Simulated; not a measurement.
# Zn2, HSE06: a self-consistent calculation at fixed positions

Program: an electronic-structure code (development build), plane waves with its own PAW datasets. The cell is a known structure type with other elements put in, then strained and with its atoms displaced. It was generated, and needn't be a real material.

## Input

Lengths are in Å, energies in eV and positions fractional. Keys for the starting density, mixing and convergence are left out.

```yaml
crystal:
  lattice:
    - [1.190156, 2.147323, 0.007521]
    - [-1.256574, 2.18567, -0.050838]
    - [0.110058, -0.047164, 4.827478]
  atoms:
    - { symbol: Zn, position: [0.405595, 0.226557, 0.255471] }
    - { symbol: Zn, position: [0.725177, 0.663218, 0.757843] }
kpoints:
  mp_grid: { grid: [5, 5, 2], shift: [0, 0, 0] }
magnetization:
  spin_polarized: false
scf:
  occupations: { method: fermi_dirac }
hamiltonian:
  pseudopotentials: { kind: paw }
  xc: hse06
basis:
  ecutwfc: 420
```

## Result

The hybrid ran on the mesh above. Its free energy and density were then corrected to a 8×8×4 mesh, by adding the change that a PBE run showed between the two meshes.

- Free energy: -6637.4549 eV per cell, -3318.7274 eV per atom (its zero depends on the PAW datasets)
- Valence electrons: 24
- k-points at the start of the run: 26
- Spin: not polarised

Electrons near each atom are the smooth valence density's integral over a sphere (radii in Å: Zn 1.40). The spheres may overlap, only waves up to 11 Å⁻¹ are summed, and the values aren't ionic charges.

| Atom | Electrons |
|---|---|
| Zn 1 | 11.71 |
| Zn 2 | 11.71 |

Long-wave Fourier components of the smooth valence density, as its integral over the cell times exp(-iG·r), in electrons:

| h k l | d, Å | Re | Im |
|---|---|---|---|
| 0 0 1 | 4.823 | 0.15 | -0.01 |
| 0 0 2 | 2.411 | -14.8 | 1.24 |
| 1 1 0 | 2.165 | -9.76 | 0.63 |
| 0 1 0 | 2.157 | -2.51 | -0.91 |
| 1 0 0 | 2.101 | -6.51 | 2.83 |
| 0 1 -1 | 2.006 | 11.5 | 4.71 |
| 1 1 -1 | 1.989 | -8.83 | 0.20 |
| 1 1 1 | 1.962 | 8.54 | -0.91 |
| 1 0 1 | 1.948 | -9.47 | 4.61 |
| 0 1 1 | 1.933 | -11.6 | -3.63 |
| 1 0 -1 | 1.905 | 9.56 | -3.70 |
| 0 1 -2 | 1.649 | 2.08 | 0.95 |
| 1 1 -2 | 1.626 | 7.53 | 0.14 |
| 1 0 2 | 1.609 | 4.84 | -2.61 |

This state isn't known to be the ground state.
